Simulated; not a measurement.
# Rh, B3LYP: a self-consistent calculation at fixed positions

Program: an electronic-structure code (development build), plane waves with its own PAW datasets. The system is an isolated atom, molecule or cluster in a periodic box.

## Input

Lengths are in Å, energies in eV and positions fractional. Keys for the starting density, mixing and convergence are left out.

```yaml
crystal:
  lattice:
    - [10.533819, 0.0, 0.0]
    - [0.0, 10.474989, 0.0]
    - [0.0, 0.0, 10.182609]
  atoms:
    - { symbol: Rh, position: [0.5, 0.5, 0.5], spin: 3.0 }
kpoints:
  mp_grid: { grid: [1, 1, 1], shift: [0, 0, 0] }
magnetization:
  spin_polarized: true
scf:
  occupations: { method: fermi_dirac }
hamiltonian:
  pseudopotentials: { kind: paw }
  xc: b3lyp
basis:
  ecutwfc: 420
```

## Result

- Free energy: -6410.5646 eV per cell, -6410.5646 eV per atom (its zero depends on the PAW datasets)
- Energy extrapolated to zero smearing: -6410.5646 eV per cell
- Valence electrons: 17
- k-points at the start of the run: 1
- Spin: collinear
- Total spin moment of the cell: about 3.0 μB

Electrons near each atom are the smooth valence density's integral over a sphere (radii in Å: Rh 1.40). The spheres may overlap, only waves up to 11 Å⁻¹ are summed, and the values aren't ionic charges. The spin moments are the program's own, from other spheres that don't overlap.

| Atom | Electrons | Spin moment, μB |
|---|---|---|
| Rh 1 | 15.57 | 3.00 |

Long-wave Fourier components of the smooth valence density, as its integral over the cell times exp(-iG·r), in electrons:

| h k l | d, Å | Re | Im |
|---|---|---|---|
| 1 0 0 | 10.534 | -16.3 | 0.00 |
| 0 1 0 | 10.475 | -16.2 | 0.00 |
| 0 0 1 | 10.183 | -16.2 | 0.00 |
| 1 1 0 | 7.428 | 15.6 | 0.00 |
| 1 -1 0 | 7.428 | 15.6 | 0.00 |
| 1 0 1 | 7.321 | 15.5 | 0.00 |
| 1 0 -1 | 7.321 | 15.5 | 0.00 |
| 0 1 1 | 7.301 | 15.5 | 0.00 |
| 0 1 -1 | 7.301 | 15.5 | 0.00 |
| 1 1 1 | 6.001 | -14.9 | 0.00 |
| 1 1 -1 | 6.001 | -14.9 | 0.00 |
| 1 -1 1 | 6.001 | -14.9 | 0.00 |
| 1 -1 -1 | 6.001 | -14.9 | 0.00 |
| 2 0 0 | 5.267 | 14.4 | 0.00 |

This state isn't known to be the ground state.
